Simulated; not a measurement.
# MoN2, r2SCAN: a self-consistent calculation at fixed positions

Program: an electronic-structure code (development build), plane waves with its own PAW datasets. The system is an isolated atom, molecule or cluster in a periodic box.

## Input

Lengths are in Å, energies in eV and positions fractional. Keys for the starting density, mixing and convergence are left out.

```yaml
crystal:
  lattice:
    - [14.180381, 0.0, 0.0]
    - [0.0, 14.180381, 0.0]
    - [0.0, 0.0, 14.180381]
  atoms:
    - { symbol: Mo, position: [0.5, 0.5, 0.5], spin: 2 }
    - { symbol: "N", position: [0.61554135, 0.43219951, 0.448989249] }
    - { symbol: "N", position: [0.38445865, 0.43219951, 0.448989249] }
kpoints:
  mp_grid: { grid: [1, 1, 1], shift: [0.0, 0.0, 0.0] }
magnetization:
  spin_polarized: true
scf:
  occupations: { method: gaussian, width: 0.0936 }
hamiltonian:
  pseudopotentials: { kind: paw }
  xc: r2scan
basis:
  ecutwfc: 500
```

## Result

- Free energy: -5728.3739 eV per cell, -1909.4580 eV per atom (its zero depends on the PAW datasets)
- Energy extrapolated to zero smearing: -5728.3739 eV per cell
- Valence electrons: 24
- k-points at the start of the run: 1
- Spin: collinear
- Total spin moment of the cell: about 0.0 μB

Electrons near each atom are the smooth valence density's integral over a sphere (radii in Å: Mo 1.40, N 1.02). The spheres may overlap, only waves up to 11 Å⁻¹ are summed, and the values aren't ionic charges. The spin moments are the program's own, from other spheres that don't overlap.

| Atom | Electrons | Spin moment, μB |
|---|---|---|
| Mo 1 | 12.50 | 1.60 |
| N 2 | 4.37 | -1.27 |
| N 3 | 4.37 | -1.27 |

Long-wave Fourier components of the smooth valence density, as its integral over the cell times exp(-iG·r), in electrons:

| h k l | d, Å | Re | Im |
|---|---|---|---|
| 0 0 1 | 14.180 | -22.8 | -3.32 |
| 0 1 0 | 14.180 | -22.5 | -4.35 |
| 1 0 0 | 14.180 | -20.7 | 0.00 |
| 0 1 1 | 10.027 | 20.1 | 6.99 |
| 0 1 -1 | 10.027 | 22.7 | 1.08 |
| 1 0 1 | 10.027 | 19.8 | 2.42 |
| 1 0 -1 | 10.027 | 19.8 | -2.42 |
| 1 1 0 | 10.027 | 19.5 | 3.18 |
| 1 -1 0 | 10.027 | 19.5 | -3.18 |
| 1 1 1 | 8.187 | -17.8 | -5.11 |
| 1 1 -1 | 8.187 | -19.6 | -0.79 |
| 1 -1 1 | 8.187 | -19.6 | 0.79 |
| 1 -1 -1 | 8.187 | -17.8 | 5.11 |
| 0 0 2 | 7.090 | 19.7 | 5.88 |

This state isn't known to be the ground state.
